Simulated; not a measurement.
# O4BrSe2Dy, PBE: a self-consistent calculation at fixed positions

Program: an electronic-structure code (development build), plane waves with its own PAW datasets. The cell is a known structure type with other elements put in, then strained and with its atoms displaced. It was generated, and needn't be a real material.

## Input

Lengths are in Å, energies in eV and positions fractional. Keys for the starting density, mixing and convergence are left out.

```yaml
crystal:
  lattice:
    - [3.891691, -0.002188, 0.014334]
    - [-0.002188, 3.89867, 0.001063]
    - [0.033064, 0.002453, 9.042777]
  atoms:
    - { symbol: O, position: [0.473661, 0.999195, 0.845402] }
    - { symbol: O, position: [0.010279, 0.499467, 0.83614] }
    - { symbol: O, position: [0.498332, 0.008041, 0.160013] }
    - { symbol: O, position: [0.007873, 0.485442, 0.150411] }
    - { symbol: Br, position: [0.00543, 0.985419, 0.490778] }
    - { symbol: Se, position: [0.514111, 0.491828, 0.715001] }
    - { symbol: Se, position: [0.505797, 0.499631, 0.277327] }
    - { symbol: Dy, position: [0.010068, 0.986528, 0.008061] }
kpoints:
  mp_grid: { grid: [5, 5, 2], shift: [0.5, 0.5, 0.5] }
magnetization:
  spin_polarized: false
scf:
  occupations: { method: gaussian, width: 0.2438 }
  lower_state_search: "off"
hamiltonian:
  pseudopotentials: { kind: paw }
  xc: pbe
basis:
  ecutwfc: 420
```

## Result

- Free energy: -26590.0640 eV per cell, -3323.7580 eV per atom (its zero depends on the PAW datasets)
- Energy extrapolated to zero smearing: -26589.7023 eV per cell
- Valence electrons: 83
- k-points at the start of the run: 25
- Spin: not polarised

Electrons near each atom are the smooth valence density's integral over a sphere (radii in Å: O 0.95, Br 1.40, Se 1.40, Dy 1.40). The spheres may overlap, only waves up to 11 Å⁻¹ are summed, and the values aren't ionic charges.

| Atom | Electrons |
|---|---|
| O 1 | 5.48 |
| O 2 | 5.48 |
| O 3 | 5.52 |
| O 4 | 5.52 |
| Br 5 | 5.93 |
| Se 6 | 14.47 |
| Se 7 | 14.52 |
| Dy 8 | 17.89 |

Long-wave Fourier components of the smooth valence density, as its integral over the cell times exp(-iG·r), in electrons:

| h k l | d, Å | Re | Im |
|---|---|---|---|
| 0 0 1 | 9.043 | 19.2 | -1.29 |
| 0 0 2 | 4.521 | -11.9 | -2.40 |
| 0 1 0 | 3.899 | -5.53 | 0.26 |
| 1 0 0 | 3.892 | -5.42 | -1.01 |
| 1 0 1 | 3.584 | 15.0 | -2.25 |
| 0 1 1 | 3.581 | 15.0 | -0.50 |
| 0 1 -1 | 3.579 | 14.9 | 1.69 |
| 1 0 -1 | 3.565 | 14.9 | -1.44 |
| 0 0 3 | 3.014 | 3.95 | -2.25 |
| 1 0 2 | 2.960 | 35.5 | -1.97 |
| 0 1 2 | 2.953 | 33.8 | 2.41 |
| 0 1 -2 | 2.952 | 35.2 | 1.62 |
| 1 0 -2 | 2.939 | 33.6 | -1.22 |
| 1 -1 0 | 2.756 | 17.6 | -3.91 |

This state isn't known to be the ground state.
